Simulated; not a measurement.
# CdNa4P2, a composed functional: a self-consistent calculation at fixed positions

Program: an electronic-structure code (development build), plane waves with its own PAW datasets. The cell is strained, with displaced atoms. It was generated, and needn't be a real material.

## Input

Lengths are in Å, energies in eV and positions fractional. Keys for the starting density, mixing and convergence are left out.

```yaml
crystal:
  lattice:
    - [2.866075, 5.049709, 0.031758]
    - [-3.04578, 5.153462, -0.060132]
    - [-2.84039, 1.726465, 9.078702]
  atoms:
    - { symbol: Cd, position: [0.991448, 0.048619, 0.976393] }
    - { symbol: Na, position: [0.419111, 0.200585, 0.159643] }
    - { symbol: Na, position: [0.615269, 0.779664, 0.812101] }
    - { symbol: P, position: [0.13516, 0.763123, 0.284762] }
    - { symbol: P, position: [0.862919, 0.148253, 0.734622] }
    - { symbol: Na, position: [0.229014, 0.595909, 0.634027] }
    - { symbol: Na, position: [0.764684, 0.444809, 0.363175] }
kpoints:
  mp_grid: { grid: [4, 4, 2], shift: [0.5, 0.5, 0.0] }
magnetization:
  spin_polarized: false
scf:
  occupations: { method: fermi_dirac }
  lower_state_search: "off"
hamiltonian:
  pseudopotentials: { kind: paw }
  xc: { exchange: { pbe: 0.77, b88: 0.23 }, correlation: pbe }
basis:
  ecutwfc: 420
```

## Result

- Free energy: -15719.4519 eV per cell, -2245.6360 eV per atom (its zero depends on the PAW datasets)
- Energy extrapolated to zero smearing: -15719.4408 eV per cell
- Valence electrons: 66
- k-points at the start of the run: 16
- Spin: not polarised

Electrons near each atom are the smooth valence density's integral over a sphere (radii in Å: Cd 1.40, Na 1.40, P 1.39). The spheres may overlap, only waves up to 11 Å⁻¹ are summed, and the values aren't ionic charges.

| Atom | Electrons |
|---|---|
| Cd 1 | 18.80 |
| Na 2 | 8.12 |
| Na 3 | 8.14 |
| P 4 | 4.06 |
| P 5 | 4.35 |
| Na 6 | 8.13 |
| Na 7 | 8.13 |

Long-wave Fourier components of the smooth valence density, as its integral over the cell times exp(-iG·r), in electrons:

| h k l | d, Å | Re | Im |
|---|---|---|---|
| 0 0 1 | 9.126 | 13.9 | 3.40 |
| 0 1 1 | 5.072 | 15.6 | -3.44 |
| 1 1 0 | 5.017 | 16.9 | -2.34 |
| 1 0 0 | 4.974 | 11.0 | 2.34 |
| 0 1 0 | 4.903 | 8.85 | -2.39 |
| 1 1 1 | 4.771 | 7.20 | 0.20 |
| 1 0 -1 | 4.689 | 10.7 | -1.82 |
| 0 0 2 | 4.563 | -1.40 | 4.07 |
| 1 0 1 | 4.104 | 7.23 | 4.04 |
| 1 1 -1 | 4.098 | 5.21 | -6.14 |
| 0 1 2 | 4.077 | 7.11 | -4.81 |
| 0 1 -1 | 3.825 | 36.0 | -10.8 |
| 1 1 2 | 3.723 | 36.2 | 0.48 |
| 1 0 -2 | 3.662 | 37.0 | -7.94 |

This state isn't known to be the ground state.
